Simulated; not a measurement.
# Ni4Si2O8, PBE +U: a self-consistent calculation at fixed positions

Program: an electronic-structure code (development build), plane waves with its own PAW datasets. The cell matches entry 9000729 of the Crystallography Open Database, at 1.001 times its volume per atom.

## Input

Lengths are in Å, energies in eV and positions fractional. Keys for the starting density, mixing and convergence are left out.

```yaml
crystal:
  lattice:
    - [0.0, 4.04864124, 4.04864124]
    - [4.04864124, 0.0, 4.04864124]
    - [4.04864124, 4.04864124, 0.0]
  atoms:
    - { symbol: Ni, position: [0.5, 0.5, 0.5] }
    - { symbol: Ni, position: [0.0, 0.5, 0.5] }
    - { symbol: Ni, position: [0.5, 0.5, 0.0] }
    - { symbol: Ni, position: [0.5, 0.0, 0.5] }
    - { symbol: Si, position: [0.125, 0.125, 0.125] }
    - { symbol: Si, position: [0.875, 0.875, 0.875] }
    - { symbol: O, position: [0.2435, 0.2435, 0.2435] }
    - { symbol: O, position: [0.2305, 0.7565, 0.7565] }
    - { symbol: O, position: [0.2435, 0.2435, 0.7695] }
    - { symbol: O, position: [0.7565, 0.2305, 0.7565] }
    - { symbol: O, position: [0.7695, 0.2435, 0.2435] }
    - { symbol: O, position: [0.7565, 0.7565, 0.7565] }
    - { symbol: O, position: [0.2435, 0.7695, 0.2435] }
    - { symbol: O, position: [0.7565, 0.7565, 0.2305] }
kpoints:
  mp_grid: { grid: [4, 4, 4], shift: [0.0, 0.0, 0.0] }
magnetization:
  spin_polarized: true
scf:
  occupations: { method: tetrahedron }
hamiltonian:
  pseudopotentials: { kind: paw }
  xc: pbe
  hubbard:
    projectors: all-electron-ortho-atomic
    sites: [{ species: Ni, l: d, u_eff: 2.77 }]
basis:
  ecutwfc: 420
```

## Result

- Free energy: -29169.1741 eV per cell, -2083.5124 eV per atom (its zero depends on the PAW datasets)
- Valence electrons: 128
- k-points at the start of the run: 36 (the crystal's symmetry wasn't imposed)
- Spin: collinear
- Total spin moment of the cell: about -8.0 μB

Electrons near each atom are the smooth valence density's integral over a sphere (radii in Å: Ni 1.38, Si 1.40, O 0.95). The spheres may overlap, only waves up to 11 Å⁻¹ are summed, and the values aren't ionic charges. The spin moments are the program's own, from other spheres that don't overlap.

| Atom | Electrons | Spin moment, μB |
|---|---|---|
| Ni 1 | 17.57 | -1.64 |
| Ni 2 | 17.57 | -1.64 |
| Ni 3 | 17.57 | -1.64 |
| Ni 4 | 17.57 | -1.64 |
| Si 5 | 6.60 | -0.01 |
| Si 6 | 6.60 | -0.01 |
| O 7 | 5.85 | -0.13 |
| O 8 | 5.85 | -0.13 |
| O 9 | 5.85 | -0.13 |
| O 10 | 5.85 | -0.13 |
| O 11 | 5.85 | -0.13 |
| O 12 | 5.85 | -0.13 |
| O 13 | 5.85 | -0.13 |
| O 14 | 5.85 | -0.13 |

Long-wave Fourier components of the smooth valence density, as its integral over the cell times exp(-iG·r), in electrons:

| h k l | d, Å | Re | Im |
|---|---|---|---|
| 0 0 1 | 4.675 | -25.6 | 0.00 |
| 0 1 0 | 4.675 | -25.6 | 0.00 |
| 1 0 0 | 4.675 | -25.6 | 0.00 |
| 1 1 1 | 4.675 | 25.6 | 0.00 |
| 0 1 -1 | 2.863 | 1.73 | 0.00 |
| 1 0 -1 | 2.863 | 1.73 | 0.00 |
| 1 1 2 | 2.863 | -1.73 | 0.00 |
| 1 2 1 | 2.863 | -1.73 | 0.00 |
| 1 -1 0 | 2.863 | 1.73 | 0.00 |
| 2 1 1 | 2.863 | -1.73 | 0.00 |
| 0 1 2 | 2.441 | -25.4 | 0.00 |
| 0 2 1 | 2.441 | -25.4 | 0.00 |
| 1 0 2 | 2.441 | -25.4 | 0.00 |
| 1 1 -1 | 2.441 | 25.4 | 0.00 |

This state isn't known to be the ground state.
